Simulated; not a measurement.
# C4Si4, r2SCAN: a self-consistent calculation at fixed positions

Program: an electronic-structure code (development build), plane waves with its own PAW datasets. The cell is a known structure type with other elements put in, then strained and with its atoms displaced. It was generated, and needn't be a real material.

## Input

Lengths are in Å, energies in eV and positions fractional. Keys for the starting density, mixing and convergence are left out.

```yaml
crystal:
  lattice:
    - [5.290158, -0.0324, -0.017541]
    - [-0.029784, 4.763892, -0.003977]
    - [-0.009133, -0.002253, 2.743876]
  atoms:
    - { symbol: C, position: [0.183539, 0.004033, 0.259229] }
    - { symbol: C, position: [0.823628, 0.034646, 0.750476] }
    - { symbol: C, position: [0.674035, 0.498893, 0.767379] }
    - { symbol: C, position: [0.32597, 0.509755, 0.229331] }
    - { symbol: Si, position: [0.598717, 0.215508, 0.218241] }
    - { symbol: Si, position: [0.350663, 0.816507, 0.796714] }
    - { symbol: Si, position: [0.137349, 0.302556, 0.773862] }
    - { symbol: Si, position: [0.865526, 0.705961, 0.281753] }
kpoints:
  mp_grid: { grid: [4, 4, 7], shift: [0.5, 0.5, 0.0] }
magnetization:
  spin_polarized: false
scf:
  occupations: { method: fermi_dirac, width: 0.032 }
  lower_state_search: "off"
hamiltonian:
  pseudopotentials: { kind: paw }
  xc: r2scan
basis:
  ecutwfc: 500
```

## Result

- Free energy: -3550.3577 eV per cell, -443.7947 eV per atom (its zero depends on the PAW datasets)
- Energy extrapolated to zero smearing: -3550.3555 eV per cell
- Valence electrons: 32
- k-points at the start of the run: 56
- Spin: not polarised

Electrons near each atom are the smooth valence density's integral over a sphere (radii in Å: C 1.06, Si 1.40). The spheres may overlap, only waves up to 11 Å⁻¹ are summed, and the values aren't ionic charges.

| Atom | Electrons |
|---|---|
| C 1 | 4.25 |
| C 2 | 3.98 |
| C 3 | 4.11 |
| C 4 | 4.19 |
| Si 5 | 4.60 |
| Si 6 | 4.72 |
| Si 7 | 4.57 |
| Si 8 | 4.21 |

Long-wave Fourier components of the smooth valence density, as its integral over the cell times exp(-iG·r), in electrons:

| h k l | d, Å | Re | Im |
|---|---|---|---|
| 1 0 0 | 5.290 | -0.47 | -0.69 |
| 0 1 0 | 4.764 | -0.02 | -0.73 |
| 1 -1 0 | 3.562 | 3.22 | -0.44 |
| 1 1 0 | 3.518 | 4.11 | -0.30 |
| 0 0 1 | 2.744 | 0.83 | -0.02 |
| 2 0 0 | 2.645 | -5.49 | 0.11 |
| 1 0 -1 | 2.442 | 4.97 | -0.34 |
| 1 0 1 | 2.429 | -5.86 | 0.03 |
| 0 2 0 | 2.382 | 5.85 | -0.88 |
| 0 1 -1 | 2.379 | -0.90 | -0.12 |
| 0 1 1 | 2.376 | 0.02 | -0.10 |
| 2 -1 0 | 2.325 | 1.02 | 0.15 |
| 2 1 0 | 2.300 | -1.27 | 0.08 |
| 1 -2 0 | 2.182 | -0.90 | 0.09 |

This state isn't known to be the ground state.
